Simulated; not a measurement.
# Pt2Si2YbB, r2SCAN: a self-consistent calculation at fixed positions

Program: an electronic-structure code (development build), plane waves with its own PAW datasets. The cell is a crystal's, with a point defect. It was generated, and needn't be a real material.

## Input

Lengths are in Å, energies in eV and positions fractional. Keys for the starting density, mixing and convergence are left out.

```yaml
crystal:
  lattice:
    - [-0.019725, 4.328361, 0.007504]
    - [4.331457, -0.019725, -0.023308]
    - [2.183881, 2.145299, -5.218784]
  atoms:
    - { symbol: Pt, position: [0.721259, 0.217185, 0.521913] }
    - { symbol: Pt, position: [0.253722, 0.73632, 0.498909] }
    - { symbol: Si, position: [0.410548, 0.34222, 0.238726] }
    - { symbol: Si, position: [0.622038, 0.625501, 0.739986] }
    - { symbol: Yb, position: [0.999349, 0.998049, 0.986534] }
    - { symbol: B, position: [0.893466, 0.555323, 0.860199] }
kpoints:
  mp_grid: { grid: [5, 5, 4], shift: [0.0, 0.5, 0.0] }
magnetization:
  spin_polarized: false
scf:
  occupations: { method: fermi_dirac }
  lower_state_search: "off"
hamiltonian:
  pseudopotentials: { kind: paw }
  xc: r2scan
basis:
  ecutwfc: 500
```

## Result

- Free energy: -40313.8058 eV per cell, -6718.9676 eV per atom (its zero depends on the PAW datasets)
- Energy extrapolated to zero smearing: -40313.7567 eV per cell
- Valence electrons: 71
- k-points at the start of the run: 51
- Spin: not polarised

Electrons near each atom are the smooth valence density's integral over a sphere (radii in Å: Pt 1.40, Si 1.40, Yb 1.40, B 1.15). The spheres may overlap, only waves up to 11 Å⁻¹ are summed, and the values aren't ionic charges.

| Atom | Electrons |
|---|---|
| Pt 1 | 17.15 |
| Pt 2 | 17.26 |
| Si 3 | 3.43 |
| Si 4 | 4.42 |
| Yb 5 | 22.11 |
| B 6 | 3.52 |

Long-wave Fourier components of the smooth valence density, as its integral over the cell times exp(-iG·r), in electrons:

| h k l | d, Å | Re | Im |
|---|---|---|---|
| 0 0 1 | 5.211 | -7.87 | 5.57 |
| 0 1 1 | 4.015 | 14.4 | 0.34 |
| 1 0 0 | 4.002 | 14.7 | 1.55 |
| 1 0 1 | 3.992 | 17.3 | 3.80 |
| 0 1 0 | 3.984 | 16.1 | 0.87 |
| 1 -1 0 | 3.075 | -4.25 | -0.46 |
| 1 1 1 | 3.048 | -3.63 | -3.21 |
| 0 1 2 | 2.724 | 14.2 | 1.65 |
| 1 0 -1 | 2.714 | 21.1 | -1.06 |
| 1 0 2 | 2.705 | 16.1 | 3.46 |
| 0 1 -1 | 2.696 | 13.4 | -0.39 |
| 1 -1 -1 | 2.660 | 33.2 | -1.78 |
| 1 -1 1 | 2.637 | 34.1 | -2.36 |
| 1 1 2 | 2.637 | 34.5 | 3.64 |

This state isn't known to be the ground state.
